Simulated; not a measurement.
# Sr8Sn4S16, RPBE: a self-consistent calculation at fixed positions

Program: an electronic-structure code (development build), plane waves with its own PAW datasets. The cell is a slab in vacuum. It was generated, and needn't be a real material.

## Input

Lengths are in Å, energies in eV and positions fractional. Keys for the starting density, mixing and convergence are left out.

```yaml
crystal:
  lattice:
    - [6.17504, 0.0, 0.0]
    - [-2.072702, -6.073479, 0.0]
    - [0.0, 0.0, 35.22507966]
  atoms:
    - { symbol: Sr, position: [0.199251, 0.217868, 0.25934345] }
    - { symbol: Sr, position: [0.23395, 0.216427, 0.5380635] }
    - { symbol: Sr, position: [0.213428, 0.196369, 0.40187284] }
    - { symbol: Sr, position: [0.233369, 0.215009, 0.68039634] }
    - { symbol: Sr, position: [0.872819, 0.479885, 0.47306291] }
    - { symbol: Sr, position: [0.908439, 0.502295, 0.75869466] }
    - { symbol: Sr, position: [0.484398, 0.837532, 0.3294562] }
    - { symbol: Sr, position: [0.502956, 0.851264, 0.61574713] }
    - { symbol: Sn, position: [0.473899, 0.913964, 0.47005625] }
    - { symbol: Sn, position: [0.51997, 0.932435, 0.7558864] }
    - { symbol: Sn, position: [0.902305, 0.451277, 0.33273636] }
    - { symbol: Sn, position: [0.917609, 0.437931, 0.61597428] }
    - { symbol: S, position: [0.632562, 0.084499, 0.24130535] }
    - { symbol: S, position: [0.662696, 0.104617, 0.52651989] }
    - { symbol: S, position: [0.090844, 0.633667, 0.27486627] }
    - { symbol: S, position: [0.129478, 0.673349, 0.55437344] }
    - { symbol: S, position: [0.656755, 0.104546, 0.41383551] }
    - { symbol: S, position: [0.665322, 0.106336, 0.70197142] }
    - { symbol: S, position: [0.121951, 0.645912, 0.38602646] }
    - { symbol: S, position: [0.129045, 0.666179, 0.67352729] }
    - { symbol: S, position: [0.401003, 0.515326, 0.47468815] }
    - { symbol: S, position: [0.413535, 0.508597, 0.75844248] }
    - { symbol: S, position: [0.514974, 0.3861, 0.32939315] }
    - { symbol: S, position: [0.55232, 0.397666, 0.6134321] }
    - { symbol: S, position: [0.09878, 0.96402, 0.47075993] }
    - { symbol: S, position: [0.115131, 0.962594, 0.75706014] }
    - { symbol: S, position: [0.956181, 0.088502, 0.32825001] }
    - { symbol: S, position: [0.98626, 0.108553, 0.60730938] }
kpoints:
  mp_grid: { grid: [3, 3, 1], shift: [0.0, 0.5, 0.0] }
magnetization:
  spin_polarized: false
scf:
  occupations: { method: gaussian, width: 0.0169 }
  lower_state_search: "off"
hamiltonian:
  pseudopotentials: { kind: paw }
  xc: rpbe
efield:
  axis: 3
  dipole_correction: true
basis:
  ecutwfc: 420
```

## Result

- Free energy: -67060.8369 eV per cell, -2395.0299 eV per atom (its zero depends on the PAW datasets)
- Energy extrapolated to zero smearing: -67060.8327 eV per cell
- Valence electrons: 232
- k-points at the start of the run: 5
- Spin: not polarised

Electrons near each atom are the smooth valence density's integral over a sphere (radii in Å: Sr 1.40, Sn 1.40, S 1.32). The spheres may overlap, only waves up to 11 Å⁻¹ are summed, and the values aren't ionic charges.

| Atom | Electrons |
|---|---|
| Sr 1 | 7.97 |
| Sr 2 | 8.06 |
| Sr 3 | 8.03 |
| Sr 4 | 7.99 |
| Sr 5 | 8.00 |
| Sr 6 | 7.98 |
| Sr 7 | 8.02 |
| Sr 8 | 7.98 |
| Sn 9 | 12.35 |
| Sn 10 | 12.30 |
| Sn 11 | 12.42 |
| Sn 12 | 12.47 |
| S 13 | 5.03 |
| S 14 | 5.35 |
| S 15 | 5.28 |
| S 16 | 5.22 |
| S 17 | 5.34 |
| S 18 | 5.45 |
| S 19 | 5.35 |
| S 20 | 5.26 |
| S 21 | 5.37 |
| S 22 | 5.24 |
| S 23 | 5.44 |
| S 24 | 5.53 |
| S 25 | 5.43 |
| S 26 | 5.26 |
| S 27 | 5.41 |
| S 28 | 5.48 |

Long-wave Fourier components of the smooth valence density, as its integral over the cell times exp(-iG·r), in electrons:

| h k l | d, Å | Re | Im |
|---|---|---|---|
| 0 0 1 | 35.225 | -127 | 12.4 |
| 0 0 2 | 17.613 | -25.9 | 7.17 |
| 0 0 3 | 11.742 | 32.0 | -13.2 |
| 0 0 4 | 8.806 | 23.7 | -12.5 |
| 0 0 5 | 7.045 | -10.8 | 9.92 |
| 0 1 0 | 6.074 | 4.61 | -19.5 |
| 0 1 1 | 5.985 | -8.37 | 15.0 |
| 0 1 -1 | 5.985 | 7.10 | 9.40 |
| 0 0 6 | 5.871 | -11.0 | 32.9 |
| 1 0 0 | 5.844 | 1.62 | -13.8 |
| 1 0 1 | 5.765 | -3.31 | 1.65 |
| 1 0 -1 | 5.765 | -2.03 | 16.1 |
| 0 1 2 | 5.742 | -3.39 | 3.55 |
| 0 1 -2 | 5.742 | 7.03 | 0.79 |

This state isn't known to be the ground state.
